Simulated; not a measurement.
# PrO6Ba2Nb, r2SCAN: a self-consistent calculation at fixed positions

Program: an electronic-structure code (development build), plane waves with its own PAW datasets. The cell is a known structure type with other elements put in, at an estimated volume. It was generated, and needn't be a real material.

## Input

Lengths are in Å, energies in eV and positions fractional. Keys for the starting density, mixing and convergence are left out.

```yaml
crystal:
  lattice:
    - [0.0, 4.278992, 4.278992]
    - [4.278992, 0.0, 4.278992]
    - [4.278992, 4.278992, 0.0]
  atoms:
    - { symbol: Pr, position: [0.0, 0.0, 0.0] }
    - { symbol: O, position: [0.7335, 0.2665, 0.2665] }
    - { symbol: O, position: [0.2665, 0.7335, 0.2665] }
    - { symbol: O, position: [0.2665, 0.7335, 0.7335] }
    - { symbol: O, position: [0.7335, 0.2665, 0.7335] }
    - { symbol: O, position: [0.2665, 0.2665, 0.7335] }
    - { symbol: O, position: [0.7335, 0.7335, 0.2665] }
    - { symbol: Ba, position: [0.25, 0.25, 0.25] }
    - { symbol: Ba, position: [0.75, 0.75, 0.75] }
    - { symbol: Nb, position: [0.5, 0.5, 0.5] }
kpoints:
  mp_grid: { grid: [4, 4, 4], shift: [0.0, 0.0, 0.0] }
magnetization:
  spin_polarized: false
scf:
  occupations: { method: fermi_dirac, width: 0.0196 }
  lower_state_search: standard
hamiltonian:
  pseudopotentials: { kind: paw }
  xc: r2scan
basis:
  ecutwfc: 500
```

## Result

- Free energy: -26868.6867 eV per cell, -2686.8687 eV per atom (its zero depends on the PAW datasets)
- Energy extrapolated to zero smearing: -26868.6777 eV per cell
- Valence electrons: 82
- k-points at the start of the run: 8
- Spin: not polarised

Electrons near each atom are the smooth valence density's integral over a sphere (radii in Å: Pr 1.40, O 0.95, Ba 1.40, Nb 1.40). The spheres may overlap, only waves up to 11 Å⁻¹ are summed, and the values aren't ionic charges.

| Atom | Electrons |
|---|---|
| Pr 1 | 10.67 |
| O 2 | 5.74 |
| O 3 | 5.74 |
| O 4 | 5.74 |
| O 5 | 5.74 |
| O 6 | 5.74 |
| O 7 | 5.74 |
| Ba 8 | 7.33 |
| Ba 9 | 7.33 |
| Nb 10 | 11.96 |

Long-wave Fourier components of the smooth valence density, as its integral over the cell times exp(-iG·r), in electrons:

| h k l | d, Å | Re | Im |
|---|---|---|---|
| 0 0 1 | 4.941 | -3.97 | 0.00 |
| 0 1 0 | 4.941 | -3.97 | 0.00 |
| 1 0 0 | 4.941 | -3.97 | 0.00 |
| 1 1 1 | 4.941 | -3.97 | 0.00 |
| 0 1 1 | 4.279 | 16.9 | 0.00 |
| 1 0 1 | 4.279 | 16.9 | 0.00 |
| 1 1 0 | 4.279 | 16.9 | 0.00 |
| 1 1 2 | 3.026 | 10.5 | 0.00 |
| 1 -1 0 | 3.026 | 10.5 | 0.00 |
| 0 1 -1 | 3.026 | 10.5 | 0.00 |
| 1 0 -1 | 3.026 | 10.5 | 0.00 |
| 1 2 1 | 3.026 | 10.5 | 0.00 |
| 2 1 1 | 3.026 | 10.5 | 0.00 |
| 1 -1 1 | 2.580 | -0.28 | 0.00 |

This state isn't known to be the ground state.
